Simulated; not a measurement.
# CaHF2, r2SCAN: a self-consistent calculation at fixed positions

Program: an electronic-structure code (development build), plane waves with its own PAW datasets. The cell is a known structure type with other elements put in, at an estimated volume. It was generated, and needn't be a real material.

## Input

Lengths are in Å, energies in eV and positions fractional. Keys for the starting density, mixing and convergence are left out.

```yaml
crystal:
  lattice:
    - [1.212467, -3.328501, 0.0]
    - [0.0, 1.885075, -2.999248]
    - [3.962536, 3.328501, 0.0]
  atoms:
    - { symbol: Ca, position: [0.0, 0.0, 0.0] }
    - { symbol: H, position: [0.5, 0.5, 0.5] }
    - { symbol: F, position: [0.41, 0.59, 0.23] }
    - { symbol: F, position: [0.59, 0.41, 0.77] }
kpoints:
  mp_grid: { grid: [6, 6, 4], shift: [0.5, 0.5, 0.5] }
magnetization:
  spin_polarized: false
scf:
  occupations: { method: fermi_dirac, width: 0.0181 }
  lower_state_search: "off"
hamiltonian:
  pseudopotentials: { kind: paw }
  xc: r2scan
basis:
  ecutwfc: 500
```

## Result

- Free energy: -3459.3644 eV per cell, -864.8411 eV per atom (its zero depends on the PAW datasets)
- Energy extrapolated to zero smearing: -3459.3635 eV per cell
- Valence electrons: 25
- k-points at the start of the run: 42
- Spin: not polarised

Electrons near each atom are the smooth valence density's integral over a sphere (radii in Å: Ca 1.40, H 0.66, F 0.96). The spheres may overlap, only waves up to 11 Å⁻¹ are summed, and the values aren't ionic charges.

| Atom | Electrons |
|---|---|
| Ca 1 | 8.55 |
| H 2 | 0.59 |
| F 3 | 6.78 |
| F 4 | 6.78 |

Long-wave Fourier components of the smooth valence density, as its integral over the cell times exp(-iG·r), in electrons:

| h k l | d, Å | Re | Im |
|---|---|---|---|
| 0 0 1 | 4.754 | 8.23 | 0.00 |
| 0 1 0 | 2.999 | -4.03 | 0.00 |
| 1 0 0 | 2.999 | -4.03 | 0.00 |
| 1 -1 -1 | 2.999 | -4.03 | 0.00 |
| 0 1 1 | 2.818 | 10.2 | 0.00 |
| 1 0 -1 | 2.818 | 10.2 | 0.00 |
| 1 -1 0 | 2.818 | 10.2 | 0.00 |
| 0 0 2 | 2.377 | -4.24 | 0.00 |
| 0 1 -1 | 2.325 | -1.21 | 0.00 |
| 1 0 1 | 2.325 | -1.21 | 0.00 |
| 1 -1 -2 | 2.325 | -1.21 | 0.00 |
| 0 1 2 | 2.089 | 11.6 | 0.00 |
| 1 0 -2 | 2.089 | 11.6 | 0.00 |
| 1 -1 1 | 2.089 | 11.6 | 0.00 |

This state isn't known to be the ground state.
